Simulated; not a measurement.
# TiHf, r2SCAN: a self-consistent calculation at fixed positions

Program: an electronic-structure code (development build), plane waves with its own PAW datasets. The system is an isolated atom, molecule or cluster in a periodic box.

## Input

Lengths are in Å, energies in eV and positions fractional. Keys for the starting density, mixing and convergence are left out.

```yaml
crystal:
  lattice:
    - [13.16129, 0.0, 0.0]
    - [0.0, 12.888497, 0.0]
    - [0.0, 0.0, 11.647112]
  atoms:
    - { symbol: Ti, position: [0.401710329, 0.573138538, 0.475026497], spin: 2.0 }
    - { symbol: Hf, position: [0.598289671, 0.426861462, 0.524973503], spin: 2.0 }
kpoints:
  mp_grid: { grid: [1, 1, 1], shift: [0.0, 0.0, 0.0] }
magnetization:
  spin_polarized: true
scf:
  occupations: { method: gaussian, width: 0.0178 }
hamiltonian:
  pseudopotentials: { kind: paw }
  xc: r2scan
basis:
  ecutwfc: 500
```

## Result

- Free energy: -18227.5598 eV per cell, -9113.7799 eV per atom (its zero depends on the PAW datasets)
- Energy extrapolated to zero smearing: -18227.5598 eV per cell
- Valence electrons: 38
- k-points at the start of the run: 1
- Spin: collinear
- Total spin moment of the cell: about 6.0 μB

Electrons near each atom are the smooth valence density's integral over a sphere (radii in Å: Ti 1.40, Hf 1.40). The spheres may overlap, only waves up to 11 Å⁻¹ are summed, and the values aren't ionic charges. The spin moments are the program's own, from other spheres that don't overlap.

| Atom | Electrons | Spin moment, μB |
|---|---|---|
| Ti 1 | 10.54 | 2.56 |
| Hf 2 | 23.72 | 1.53 |

Long-wave Fourier components of the smooth valence density, as its integral over the cell times exp(-iG·r), in electrons:

| h k l | d, Å | Re | Im |
|---|---|---|---|
| 1 0 0 | 13.161 | -30.1 | 8.00 |
| 0 1 0 | 12.889 | -33.0 | -6.13 |
| 0 0 1 | 11.647 | -36.1 | 2.15 |
| 1 1 0 | 9.209 | 35.3 | -2.13 |
| 1 -1 0 | 9.209 | 17.2 | -11.9 |
| 1 0 1 | 8.722 | 25.5 | -9.39 |
| 1 0 -1 | 8.722 | 31.9 | -5.97 |
| 0 1 1 | 8.641 | 33.9 | 4.00 |
| 0 1 -1 | 8.641 | 29.0 | 7.75 |
| 1 1 1 | 7.223 | -32.8 | 4.07 |
| 1 1 -1 | 7.223 | -34.5 | 0.01 |
| 1 -1 1 | 7.223 | -11.7 | 12.4 |
| 1 -1 -1 | 7.223 | -21.1 | 10.4 |
| 2 0 0 | 6.581 | 11.4 | -12.2 |

This state isn't known to be the ground state.
